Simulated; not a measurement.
# Sb4Co2, a composed functional: a self-consistent calculation at fixed positions

Program: an electronic-structure code (development build), plane waves with its own PAW datasets. The cell is a slab in vacuum. It was generated, and needn't be a real material.

## Input

Lengths are in Å, energies in eV and positions fractional. Keys for the starting density, mixing and convergence are left out.

```yaml
crystal:
  lattice:
    - [5.851804, 0.0, 0.0]
    - [0.013136, 6.525737, 0.0]
    - [0.0, 0.0, 18.61976457]
  atoms:
    - { symbol: Sb, position: [0.185109, 0.364189, 0.45650416] }
    - { symbol: Sb, position: [0.850659, 0.613794, 0.45734873] }
    - { symbol: Sb, position: [0.699856, 0.1402, 0.54056476] }
    - { symbol: Sb, position: [0.352595, 0.865724, 0.54349584] }
    - { symbol: Co, position: [0.019994, 0.987054, 0.45715361] }
    - { symbol: Co, position: [0.530892, 0.469229, 0.54260996] }
kpoints:
  mp_grid: { grid: [3, 3, 1], shift: [0.0, 0.0, 0.0] }
magnetization:
  spin_polarized: false
scf:
  occupations: { method: fermi_dirac }
  lower_state_search: "off"
hamiltonian:
  pseudopotentials: { kind: paw }
  xc: { exchange: rpbe, correlation: pbe }
efield:
  axis: 3
  dipole_correction: true
  amplitude: -0.149
basis:
  ecutwfc: 420
```

## Result

- Free energy: -36230.6351 eV per cell, -6038.4392 eV per atom (its zero depends on the PAW datasets)
- Energy extrapolated to zero smearing: -36230.4887 eV per cell
- Valence electrons: 94
- k-points at the start of the run: 5
- Spin: not polarised

Electrons near each atom are the smooth valence density's integral over a sphere (radii in Å: Sb 1.40, Co 1.39). The spheres may overlap, only waves up to 11 Å⁻¹ are summed, and the values aren't ionic charges.

| Atom | Electrons |
|---|---|
| Sb 1 | 13.15 |
| Sb 2 | 13.16 |
| Sb 3 | 13.16 |
| Sb 4 | 13.03 |
| Co 5 | 16.37 |
| Co 6 | 16.49 |

Long-wave Fourier components of the smooth valence density, as the integral over the cell of the density times exp(-iG·r), in electrons:

| h k l | d, Å | Re | Im |
|---|---|---|---|
| 0 0 1 | 18.620 | -89.3 | -0.17 |
| 0 0 2 | 9.310 | 76.4 | 0.31 |
| 0 1 0 | 6.526 | -1.22 | -3.35 |
| 0 0 3 | 6.207 | -57.8 | -0.38 |
| 0 1 1 | 6.159 | 1.78 | 4.29 |
| 0 1 -1 | 6.159 | 0.49 | 2.17 |
| 1 0 0 | 5.852 | 1.12 | 1.56 |
| 1 0 1 | 5.583 | -3.08 | -15.9 |
| 1 0 -1 | 5.583 | 0.96 | 12.8 |
| 0 1 2 | 5.344 | -2.17 | -4.53 |
| 0 1 -2 | 5.344 | 0.37 | -1.24 |
| 1 0 2 | 4.954 | 4.68 | 28.3 |
| 1 0 -2 | 4.954 | -2.93 | -25.2 |
| 0 0 4 | 4.655 | 36.8 | 0.35 |

This state isn't known to be the ground state. Spin polarisation was switched off, and a magnetic state may lie much lower.
